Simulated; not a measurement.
# AuHf, PBE: a self-consistent calculation at fixed positions

Program: an electronic-structure code (development build), plane waves with its own PAW datasets. The cell is a known structure type with other elements put in, then strained and with its atoms displaced. It was generated, and needn't be a real material.

## Input

Lengths are in Å, energies in eV and positions fractional. Keys for the starting density, mixing and convergence are left out.

```yaml
crystal:
  lattice:
    - [3.49629, 0.020914, -0.107456]
    - [0.020914, 3.374672, -0.017653]
    - [-0.107456, -0.017653, 3.349226]
  atoms:
    - { symbol: Au, position: [0.007678, 0.990617, 0.001802] }
    - { symbol: Hf, position: [0.493786, 0.502461, 0.506597] }
kpoints:
  mp_grid: { grid: [5, 5, 5], shift: [0.5, 0.0, 0.0] }
magnetization:
  spin_polarized: false
scf:
  occupations: { method: fermi_dirac }
  lower_state_search: "off"
hamiltonian:
  pseudopotentials: { kind: paw }
  xc: pbe
basis:
  ecutwfc: 420
```

## Result

- Free energy: -28871.5654 eV per cell, -14435.7827 eV per atom (its zero depends on the PAW datasets)
- Energy extrapolated to zero smearing: -28871.5322 eV per cell
- Valence electrons: 45
- k-points at the start of the run: 63
- Spin: not polarised

Electrons near each atom are the smooth valence density's integral over a sphere (radii in Å: Au 1.40, Hf 1.40). The spheres may overlap, only waves up to 11 Å⁻¹ are summed, and the values aren't ionic charges.

| Atom | Electrons |
|---|---|
| Au 1 | 18.00 |
| Hf 2 | 23.86 |

Long-wave Fourier components of the smooth valence density, as its integral over the cell times exp(-iG·r), in electrons:

| h k l | d, Å | Re | Im |
|---|---|---|---|
| 1 0 0 | 3.491 | -5.80 | -1.39 |
| 0 1 0 | 3.374 | -5.74 | 1.06 |
| 0 0 1 | 3.344 | -5.69 | 0.62 |
| 1 0 -1 | 2.494 | 24.6 | 0.86 |
| 1 1 0 | 2.441 | 24.2 | 0.45 |
| 1 -1 0 | 2.412 | 23.8 | -0.19 |
| 0 1 -1 | 2.387 | 23.6 | 1.02 |
| 0 1 1 | 2.364 | 23.3 | -0.39 |
| 1 0 1 | 2.343 | 23.1 | -0.56 |
| 1 1 -1 | 2.021 | -5.20 | -0.64 |
| 1 -1 -1 | 1.991 | -5.18 | -1.82 |
| 1 1 1 | 1.925 | -5.14 | 0.20 |
| 1 -1 1 | 1.924 | -5.19 | -0.91 |
| 2 0 0 | 1.745 | 15.5 | 0.27 |

This state isn't known to be the ground state.
